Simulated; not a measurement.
# O2CNHF, r2SCAN: a self-consistent calculation at fixed positions

Program: an electronic-structure code (development build), plane waves with its own PAW datasets. The system is an isolated atom, molecule or cluster in a periodic box.

## Input

Lengths are in Å, energies in eV and positions fractional. Keys for the starting density, mixing and convergence are left out.

```yaml
crystal:
  lattice:
    - [9.780825, 0.0, 0.0]
    - [0.0, 11.03265, 0.0]
    - [0.0, 0.0, 9.484118]
  atoms:
    - { symbol: O, position: [0.604197759, 0.665497767, 0.599050488], spin: 1.0 }
    - { symbol: C, position: [0.542368217, 0.58167146, 0.507315446] }
    - { symbol: "N", position: [0.455527994, 0.504986231, 0.563210589] }
    - { symbol: O, position: [0.395802241, 0.423555429, 0.476910797] }
    - { symbol: H, position: [0.562207612, 0.581322889, 0.400949512] }
    - { symbol: F, position: [0.472648478, 0.334502233, 0.469985171] }
kpoints:
  mp_grid: { grid: [1, 1, 1], shift: [0.0, 0.0, 0.0] }
magnetization:
  spin_polarized: true
scf:
  occupations: { method: gaussian, width: 0.0246 }
hamiltonian:
  pseudopotentials: { kind: paw }
  xc: r2scan
basis:
  ecutwfc: 500
```

## Result

- Free energy: -2588.3253 eV per cell, -431.3875 eV per atom (its zero depends on the PAW datasets)
- Energy extrapolated to zero smearing: -2588.3253 eV per cell
- Valence electrons: 29
- k-points at the start of the run: 1
- Spin: collinear
- Total spin moment of the cell: about 1.0 μB

Electrons near each atom are the smooth valence density's integral over a sphere (radii in Å: O 0.95, C 1.06, N 1.02, H 0.66, F 0.96). The spheres may overlap, only waves up to 11 Å⁻¹ are summed, and the values aren't ionic charges. The spin moments are the program's own, from other spheres that don't overlap.

| Atom | Electrons | Spin moment, μB |
|---|---|---|
| O 1 | 5.60 | 0.28 |
| C 2 | 4.87 | 0.00 |
| N 3 | 5.52 | 0.12 |
| O 4 | 6.25 | 0.13 |
| H 5 | 0.93 | 0.02 |
| F 6 | 7.05 | 0.04 |

Long-wave Fourier components of the smooth valence density, as its integral over the cell times exp(-iG·r), in electrons:

| h k l | d, Å | Re | Im |
|---|---|---|---|
| 0 1 0 | 11.033 | -20.5 | -0.95 |
| 1 0 0 | 9.781 | -25.0 | -1.07 |
| 0 0 1 | 9.484 | -26.0 | 3.03 |
| 1 1 0 | 7.319 | 11.4 | 3.59 |
| 1 -1 0 | 7.319 | 23.8 | 0.52 |
| 0 1 1 | 7.192 | 14.1 | -0.07 |
| 0 1 -1 | 7.192 | 22.8 | 3.87 |
| 1 0 1 | 6.809 | 20.3 | -0.71 |
| 1 0 -1 | 6.809 | 24.6 | 3.92 |
| 1 1 1 | 5.794 | -6.13 | -4.08 |
| 1 1 -1 | 5.794 | -15.0 | -4.82 |
| 1 -1 1 | 5.794 | -23.9 | 2.90 |
| 1 -1 -1 | 5.794 | -18.7 | -2.86 |
| 0 2 0 | 5.516 | 3.69 | 1.42 |

This state isn't known to be the ground state.
